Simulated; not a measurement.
# Rb2PtI6, Hartree-Fock: a self-consistent calculation at fixed positions

Program: an electronic-structure code (development build), plane waves with its own PAW datasets. The cell is a crystal's, with a point defect. It was generated, and needn't be a real material. It carries a charge of -1 e.

## Input

Lengths are in Å, energies in eV and positions fractional. Keys for the starting density, mixing and convergence are left out.

```yaml
crystal:
  lattice:
    - [0.00433, 5.7119, 5.813241]
    - [5.693614, -0.001882, 5.819453]
    - [5.690942, 5.71544, 0.00079]
  atoms:
    - { symbol: Rb, position: [0.237977, 0.25784, 0.251956] }
    - { symbol: Rb, position: [0.737495, 0.771397, 0.741217] }
    - { symbol: Pt, position: [0.251191, 0.22926, 0.760432] }
    - { symbol: I, position: [0.77623, 0.767261, 0.228436] }
    - { symbol: I, position: [0.773049, 0.227307, 0.244488] }
    - { symbol: I, position: [0.242004, 0.771692, 0.758681] }
    - { symbol: I, position: [0.227513, 0.760361, 0.229969] }
    - { symbol: I, position: [0.736396, 0.245888, 0.754775] }
    - { symbol: I, position: [0.009009, 0.994668, 0.995801] }
kpoints:
  mp_grid: { grid: [2, 2, 2], shift: [0, 0, 0] }
magnetization:
  spin_polarized: false
scf:
  occupations: { method: fermi_dirac, width: 0.1162 }
hamiltonian:
  pseudopotentials: { kind: paw }
  xc: hf
total_charge: -1
basis:
  ecutwfc: 420
```

## Result

The hybrid ran on the mesh above. Its free energy and density were then corrected to a 3×3×3 mesh, by adding the change that a PBE run showed between the two meshes.

- Free energy: -63538.8455 eV per cell, -7059.8717 eV per atom (its zero depends on the PAW datasets)
- Valence electrons: 139
- k-points at the start of the run: 8
- Spin: not polarised

Electrons near each atom are the smooth valence density's integral over a sphere (radii in Å: Rb 1.40, Pt 1.40, I 1.40). The spheres may overlap, only waves up to 11 Å⁻¹ are summed, and the values aren't ionic charges.

| Atom | Electrons |
|---|---|
| Rb 1 | 7.44 |
| Rb 2 | 7.44 |
| Pt 3 | 16.91 |
| I 4 | 15.29 |
| I 5 | 15.17 |
| I 6 | 15.18 |
| I 7 | 15.20 |
| I 8 | 15.15 |
| I 9 | 15.27 |

Long-wave Fourier components of the smooth valence density, as the integral over the cell of the density times exp(-iG·r), in electrons:

| h k l | d, Å | Re | Im |
|---|---|---|---|
| 0 1 0 | 6.631 | 24.7 | -0.75 |
| 1 1 1 | 6.629 | 22.0 | -0.98 |
| 0 0 1 | 6.627 | 21.1 | 1.70 |
| 1 0 0 | 6.622 | 20.8 | -2.00 |
| 1 1 0 | 5.816 | 28.8 | 3.21 |
| 1 0 1 | 5.715 | 31.2 | -9.63 |
| 0 1 1 | 5.690 | 31.4 | 4.24 |
| 0 1 -1 | 4.078 | -2.41 | 0.97 |
| 2 1 1 | 4.074 | -1.81 | -5.64 |
| 1 2 1 | 4.070 | -1.93 | 4.11 |
| 1 0 -1 | 4.065 | -2.30 | 4.94 |
| 1 1 2 | 4.033 | 0.43 | -2.51 |
| 1 -1 0 | 4.032 | 0.17 | -3.85 |
| 1 2 0 | 3.496 | 8.30 | 1.55 |

This state isn't known to be the ground state.
